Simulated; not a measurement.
# EuF6, LDA: a self-consistent calculation at fixed positions

Program: an electronic-structure code (development build), plane waves with its own PAW datasets. The system is an isolated atom, molecule or cluster in a periodic box.

## Input

Lengths are in Å, energies in eV and positions fractional. Keys for the starting density, mixing and convergence are left out.

```yaml
crystal:
  lattice:
    - [15.199554, 0.0, 0.0]
    - [0.0, 15.97073, 0.0]
    - [0.0, 0.0, 15.321131]
  atoms:
    - { symbol: Eu, position: [0.493788147, 0.500374904, 0.494518078] }
    - { symbol: F, position: [0.591579398, 0.501565988, 0.372285376] }
    - { symbol: F, position: [0.501908165, 0.357142911, 0.496470695] }
    - { symbol: F, position: [0.414177101, 0.497674401, 0.627714624] }
    - { symbol: F, position: [0.504226427, 0.642857089, 0.502461592] }
    - { symbol: F, position: [0.375263189, 0.504478361, 0.411707217] }
    - { symbol: F, position: [0.624736811, 0.497807594, 0.583687212] }
kpoints:
  mp_grid: { grid: [1, 1, 1], shift: [0.0, 0.0, 0.0] }
magnetization:
  spin_polarized: false
scf:
  occupations: { method: fermi_dirac, width: 0.0305 }
  lower_state_search: "off"
hamiltonian:
  pseudopotentials: { kind: paw }
  xc: lda
basis:
  ecutwfc: 420
```

## Result

- Free energy: -13315.6149 eV per cell, -1902.2307 eV per atom (its zero depends on the PAW datasets)
- Energy extrapolated to zero smearing: -13315.5328 eV per cell
- Valence electrons: 59
- k-points at the start of the run: 1
- Spin: not polarised

Electrons near each atom are the smooth valence density's integral over a sphere (radii in Å: Eu 1.40, F 0.96). The spheres may overlap, only waves up to 11 Å⁻¹ are summed, and the values aren't ionic charges.

| Atom | Electrons |
|---|---|
| Eu 1 | 14.50 |
| F 2 | 6.43 |
| F 3 | 6.46 |
| F 4 | 6.44 |
| F 5 | 6.46 |
| F 6 | 6.49 |
| F 7 | 6.42 |

Long-wave Fourier components of the smooth valence density, as its integral over the cell times exp(-iG·r), in electrons:

| h k l | d, Å | Re | Im |
|---|---|---|---|
| 0 1 0 | 15.971 | -52.8 | 0.10 |
| 0 0 1 | 15.321 | -51.8 | -0.76 |
| 1 0 0 | 15.200 | -51.8 | -0.12 |
| 0 1 1 | 11.056 | 45.8 | 0.63 |
| 0 1 -1 | 11.056 | 45.7 | -0.83 |
| 1 1 0 | 11.010 | 45.8 | 0.14 |
| 1 -1 0 | 11.010 | 45.7 | 0.29 |
| 1 0 1 | 10.790 | 46.2 | 0.70 |
| 1 0 -1 | 10.790 | 45.7 | -0.49 |
| 1 1 1 | 8.941 | -40.4 | -0.74 |
| 1 1 -1 | 8.941 | -39.9 | 0.50 |
| 1 -1 1 | 8.941 | -40.2 | -0.78 |
| 1 -1 -1 | 8.941 | -39.8 | 0.25 |
| 0 2 0 | 7.985 | 39.0 | -0.20 |

This state isn't known to be the ground state.
